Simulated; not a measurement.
# Mo4Rh12, PBE: a self-consistent calculation at fixed positions

Program: an electronic-structure code (development build), plane waves with its own PAW datasets. The cell is a slab in vacuum. It was generated, and needn't be a real material.

## Input

Lengths are in Å, energies in eV and positions fractional. Keys for the starting density, mixing and convergence are left out.

```yaml
crystal:
  lattice:
    - [4.294027, 0.0, 0.0]
    - [-0.061468, -5.491336, 0.0]
    - [0.0, 0.0, 24.70479901]
  atoms:
    - { symbol: Mo, position: [0.766471, 0.739816, 0.47058335] }
    - { symbol: Mo, position: [0.798039, 0.252536, 0.65593729] }
    - { symbol: Mo, position: [0.260384, 0.761846, 0.34406271] }
    - { symbol: Mo, position: [0.284159, 0.260615, 0.53473729] }
    - { symbol: Rh, position: [0.751052, 0.014304, 0.37541001] }
    - { symbol: Rh, position: [0.790691, 0.510096, 0.55819264] }
    - { symbol: Rh, position: [0.250048, 0.261836, 0.34718101] }
    - { symbol: Rh, position: [0.29027, 0.731419, 0.5337399] }
    - { symbol: Rh, position: [0.74628, 0.4949, 0.37829121] }
    - { symbol: Rh, position: [0.781652, 0.019475, 0.56772554] }
    - { symbol: Rh, position: [0.263586, 0.508543, 0.44168918] }
    - { symbol: Rh, position: [0.316333, 0.024382, 0.62634624] }
    - { symbol: Rh, position: [0.807419, 0.275616, 0.47171118] }
    - { symbol: Rh, position: [0.792025, 0.746407, 0.65575136] }
    - { symbol: Rh, position: [0.292456, 0.989152, 0.43906525] }
    - { symbol: Rh, position: [0.300532, 0.504674, 0.62946454] }
kpoints:
  mp_grid: { grid: [4, 4, 1], shift: [0.0, 0.0, 0.0] }
magnetization:
  spin_polarized: false
scf:
  occupations: { method: gaussian, width: 0.2579 }
  lower_state_search: "off"
hamiltonian:
  pseudopotentials: { kind: paw }
  xc: pbe
efield:
  axis: 3
  dipole_correction: true
  amplitude: -0.236
basis:
  ecutwfc: 420
```

## Result

- Free energy: -96653.4414 eV per cell, -6040.8401 eV per atom (its zero depends on the PAW datasets)
- Energy extrapolated to zero smearing: -96653.1486 eV per cell
- Valence electrons: 260
- k-points at the start of the run: 10
- Spin: not polarised

Electrons near each atom are the smooth valence density's integral over a sphere (radii in Å: Mo 1.40, Rh 1.40). The spheres may overlap, only waves up to 11 Å⁻¹ are summed, and the values aren't ionic charges.

| Atom | Electrons |
|---|---|
| Mo 1 | 12.96 |
| Mo 2 | 12.65 |
| Mo 3 | 12.48 |
| Mo 4 | 12.92 |
| Rh 5 | 16.42 |
| Rh 6 | 16.76 |
| Rh 7 | 16.29 |
| Rh 8 | 16.66 |
| Rh 9 | 16.46 |
| Rh 10 | 16.62 |
| Rh 11 | 16.72 |
| Rh 12 | 16.53 |
| Rh 13 | 16.70 |
| Rh 14 | 16.27 |
| Rh 15 | 16.53 |
| Rh 16 | 16.44 |

Long-wave Fourier components of the smooth valence density, as its integral over the cell times exp(-iG·r), in electrons:

| h k l | d, Å | Re | Im |
|---|---|---|---|
| 0 0 1 | 24.705 | -205 | 2.62 |
| 0 0 2 | 12.352 | 80.0 | -2.60 |
| 0 0 3 | 8.235 | 28.2 | 0.16 |
| 0 0 4 | 6.176 | -59.9 | 2.01 |
| 0 1 0 | 5.491 | -6.61 | -2.58 |
| 0 1 1 | 5.361 | 1.23 | 1.65 |
| 0 1 -1 | 5.361 | 11.7 | 1.90 |
| 0 1 2 | 5.018 | -0.04 | -0.20 |
| 0 1 -2 | 5.018 | -12.6 | 0.84 |
| 0 0 5 | 4.941 | 23.5 | -1.69 |
| 0 1 3 | 4.569 | 3.92 | -1.05 |
| 0 1 -3 | 4.569 | 8.98 | -4.41 |
| 1 0 0 | 4.294 | -2.41 | 0.50 |
| 1 0 1 | 4.230 | -9.72 | 0.34 |

This state isn't known to be the ground state.
